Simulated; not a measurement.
# Zr4Se8P2, a composed functional: a self-consistent calculation at fixed positions

Program: an electronic-structure code (development build), plane waves with its own PAW datasets. The cell is a known structure type with other elements put in, then strained and with its atoms displaced. It was generated, and needn't be a real material.

## Input

Lengths are in Å, energies in eV and positions fractional. Keys for the starting density, mixing and convergence are left out.

```yaml
crystal:
  lattice:
    - [-0.003441, 6.721831, 0.004889]
    - [6.696991, -3.364345, -0.008428]
    - [-2.001245, 3.356447, -7.557164]
  atoms:
    - { symbol: Zr, position: [0.409221, 0.676004, 0.853012] }
    - { symbol: Zr, position: [0.587185, 0.318725, 0.147508] }
    - { symbol: Zr, position: [0.158627, 0.030414, 0.716745] }
    - { symbol: Zr, position: [0.831395, 0.962895, 0.283139] }
    - { symbol: Se, position: [0.305487, 0.892104, 0.276772] }
    - { symbol: Se, position: [0.684797, 0.103619, 0.727014] }
    - { symbol: Se, position: [0.120786, 0.360046, 0.112847] }
    - { symbol: Se, position: [0.876595, 0.635793, 0.888777] }
    - { symbol: Se, position: [0.334702, 0.638246, 0.456007] }
    - { symbol: Se, position: [0.160604, 0.363087, 0.537566] }
    - { symbol: Se, position: [0.666391, 0.35932, 0.537014] }
    - { symbol: Se, position: [0.842996, 0.637065, 0.465374] }
    - { symbol: P, position: [0.151923, 0.610598, 0.300806] }
    - { symbol: P, position: [0.843986, 0.3889, 0.700622] }
kpoints:
  mp_grid: { grid: [3, 3, 3], shift: [0.5, 0.5, 0.5] }
magnetization:
  spin_polarized: false
scf:
  occupations: { method: fermi_dirac }
  lower_state_search: "off"
hamiltonian:
  pseudopotentials: { kind: paw }
  xc: { exchange: { slater: 0.52, rpw86: 0.48 }, correlation: lyp }
basis:
  ecutwfc: 420
```

## Result

- Free energy: -61316.4130 eV per cell, -4379.7438 eV per atom (its zero depends on the PAW datasets)
- Energy extrapolated to zero smearing: -61316.0738 eV per cell
- Valence electrons: 186
- k-points at the start of the run: 14
- Spin: not polarised

Electrons near each atom are the smooth valence density's integral over a sphere (radii in Å: Zr 1.40, Se 1.40, P 1.39). The spheres may overlap, only waves up to 11 Å⁻¹ are summed, and the values aren't ionic charges.

| Atom | Electrons |
|---|---|
| Zr 1 | 9.76 |
| Zr 2 | 9.76 |
| Zr 3 | 9.73 |
| Zr 4 | 9.73 |
| Se 5 | 15.40 |
| Se 6 | 15.35 |
| Se 7 | 15.40 |
| Se 8 | 15.43 |
| Se 9 | 15.69 |
| Se 10 | 15.63 |
| Se 11 | 15.69 |
| Se 12 | 15.71 |
| P 13 | 6.72 |
| P 14 | 6.57 |

Long-wave Fourier components of the smooth valence density, as its integral over the cell times exp(-iG·r), in electrons:

| h k l | d, Å | Re | Im |
|---|---|---|---|
| 0 0 1 | 7.561 | -34.0 | -0.43 |
| 0 1 0 | 6.474 | -28.6 | 0.18 |
| 1 -1 1 | 5.787 | 10.1 | 0.46 |
| 1 0 0 | 5.786 | 8.89 | -0.10 |
| 0 1 -1 | 5.686 | 2.63 | -0.60 |
| 1 -1 0 | 5.344 | -20.2 | -0.33 |
| 1 0 1 | 5.335 | -18.0 | 0.26 |
| 0 1 1 | 4.396 | 18.3 | -0.01 |
| 1 0 -1 | 4.097 | 24.1 | 0.40 |
| 1 -1 2 | 4.093 | 23.0 | -1.72 |
| 0 0 2 | 3.781 | 2.45 | 1.09 |
| 1 -2 1 | 3.719 | 0.49 | -0.39 |
| 1 1 0 | 3.715 | -0.16 | 0.78 |
| 0 1 -2 | 3.701 | -0.86 | 0.01 |

This state isn't known to be the ground state.
